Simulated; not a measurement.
# Ge11Yb20, a composed functional: a self-consistent calculation at fixed positions

Program: an electronic-structure code (development build), plane waves with its own PAW datasets. The cell is a crystal's, with a point defect. It was generated, and needn't be a real material.

## Input

Lengths are in Å, energies in eV and positions fractional. Keys for the starting density, mixing and convergence are left out.

```yaml
crystal:
  lattice:
    - [4.199401, 7.277965, 0.018961]
    - [-4.212745, 7.302517, 6.520763]
    - [4.302718, -7.320767, 6.599761]
  atoms:
    - { symbol: Ge, position: [0.614131, 0.818777, 0.426177] }
    - { symbol: Ge, position: [0.615761, 0.319049, 0.926622] }
    - { symbol: Ge, position: [0.613121, 0.373347, 0.371293] }
    - { symbol: Ge, position: [0.60469, 0.870269, 0.869542] }
    - { symbol: Ge, position: [0.005337, 0.932315, 0.324768] }
    - { symbol: Ge, position: [0.991508, 0.431715, 0.820582] }
    - { symbol: Ge, position: [0.391193, 0.678519, 0.071523] }
    - { symbol: Ge, position: [0.395708, 0.17982, 0.576391] }
    - { symbol: Ge, position: [0.397494, 0.11505, 0.12095] }
    - { symbol: Ge, position: [0.392641, 0.619402, 0.625339] }
    - { symbol: Ge, position: [0.999617, 0.075052, 0.683996] }
    - { symbol: Yb, position: [0.331636, 0.674835, 0.335531] }
    - { symbol: Yb, position: [0.33111, 0.168828, 0.834] }
    - { symbol: Yb, position: [0.667388, 0.08241, 0.416622] }
    - { symbol: Yb, position: [0.66216, 0.579817, 0.915358] }
    - { symbol: Yb, position: [0.666715, 0.834858, 0.169309] }
    - { symbol: Yb, position: [0.662388, 0.331015, 0.662805] }
    - { symbol: Yb, position: [0.33194, 0.410275, 0.078534] }
    - { symbol: Yb, position: [0.338438, 0.913057, 0.579677] }
    - { symbol: Yb, position: [0.24886, 0.00224, 0.254549] }
    - { symbol: Yb, position: [0.259546, 0.493333, 0.75025] }
    - { symbol: Yb, position: [0.246769, 0.371537, 0.369319] }
    - { symbol: Yb, position: [0.254587, 0.873255, 0.878034] }
    - { symbol: Yb, position: [0.002602, 0.752463, 0.500151] }
    - { symbol: Yb, position: [0.999103, 0.256278, 0.998317] }
    - { symbol: Yb, position: [0.746222, 0.505407, 0.246652] }
    - { symbol: Yb, position: [0.747596, 0.000897, 0.753443] }
    - { symbol: Yb, position: [0.750453, 0.120242, 0.129329] }
    - { symbol: Yb, position: [0.746002, 0.622942, 0.628976] }
    - { symbol: Yb, position: [0.00166, 0.750136, 0.001196] }
    - { symbol: Yb, position: [0.994837, 0.252961, 0.499081] }
kpoints:
  mp_grid: { grid: [3, 2, 2], shift: [0.5, 0.5, 0.0] }
magnetization:
  spin_polarized: false
scf:
  occupations: { method: gaussian, width: 0.2812 }
  lower_state_search: "off"
hamiltonian:
  pseudopotentials: { kind: paw }
  xc: { exchange: { pbe: 0.65, rpw86: 0.35 }, correlation: vwn5 }
basis:
  ecutwfc: 420
```

## Result

- Free energy: -325815.5865 eV per cell, -10510.1802 eV per atom (its zero depends on the PAW datasets)
- Energy extrapolated to zero smearing: -325814.4180 eV per cell
- Valence electrons: 634
- k-points at the start of the run: 6
- Spin: not polarised

Electrons near each atom are the smooth valence density's integral over a sphere (radii in Å: Ge 1.40, Yb 1.40). The spheres may overlap, only waves up to 11 Å⁻¹ are summed, and the values aren't ionic charges.

| Atom | Electrons |
|---|---|
| Ge 1 | 13.09 |
| Ge 2 | 13.09 |
| Ge 3 | 13.07 |
| Ge 4 | 13.08 |
| Ge 5 | 13.12 |
| Ge 6 | 13.10 |
| Ge 7 | 13.08 |
| Ge 8 | 13.09 |
| Ge 9 | 13.09 |
| Ge 10 | 13.09 |
| Ge 11 | 13.05 |
| Yb 12 | 22.12 |
| Yb 13 | 22.13 |
| Yb 14 | 22.12 |
| Yb 15 | 22.12 |
| Yb 16 | 22.12 |
| Yb 17 | 22.13 |
| Yb 18 | 22.12 |
| Yb 19 | 22.13 |
| Yb 20 | 22.06 |
| Yb 21 | 22.05 |
| Yb 22 | 22.01 |
| Yb 23 | 22.03 |
| Yb 24 | 22.05 |
| Yb 25 | 22.05 |
| Yb 26 | 22.03 |
| Yb 27 | 22.04 |
| Yb 28 | 22.04 |
| Yb 29 | 22.04 |
| Yb 30 | 22.02 |
| Yb 31 | 22.04 |

Long-wave Fourier components of the smooth valence density, as its integral over the cell times exp(-iG·r), in electrons:

| h k l | d, Å | Re | Im |
|---|---|---|---|
| 0 0 1 | 9.848 | -5.22 | 12.2 |
| 0 1 0 | 9.719 | 12.8 | -6.82 |
| 0 1 -1 | 7.341 | -23.5 | 11.5 |
| 1 1 -1 | 7.295 | -20.7 | 6.74 |
| 1 0 0 | 7.291 | -45.7 | 1.59 |
| 1 1 0 | 7.090 | 11.9 | -8.50 |
| 1 0 -1 | 7.061 | -5.07 | -8.96 |
| 0 1 1 | 6.560 | 0.57 | -17.8 |
| 1 0 1 | 5.117 | -5.45 | 6.15 |
| 1 1 -2 | 5.109 | -3.92 | 10.2 |
| 1 2 -1 | 5.083 | -13.9 | 1.87 |
| 1 -1 0 | 5.070 | 9.62 | 6.10 |
| 0 0 2 | 4.924 | 5.00 | 13.3 |
| 1 1 1 | 4.902 | -3.56 | -10.1 |

This state isn't known to be the ground state.
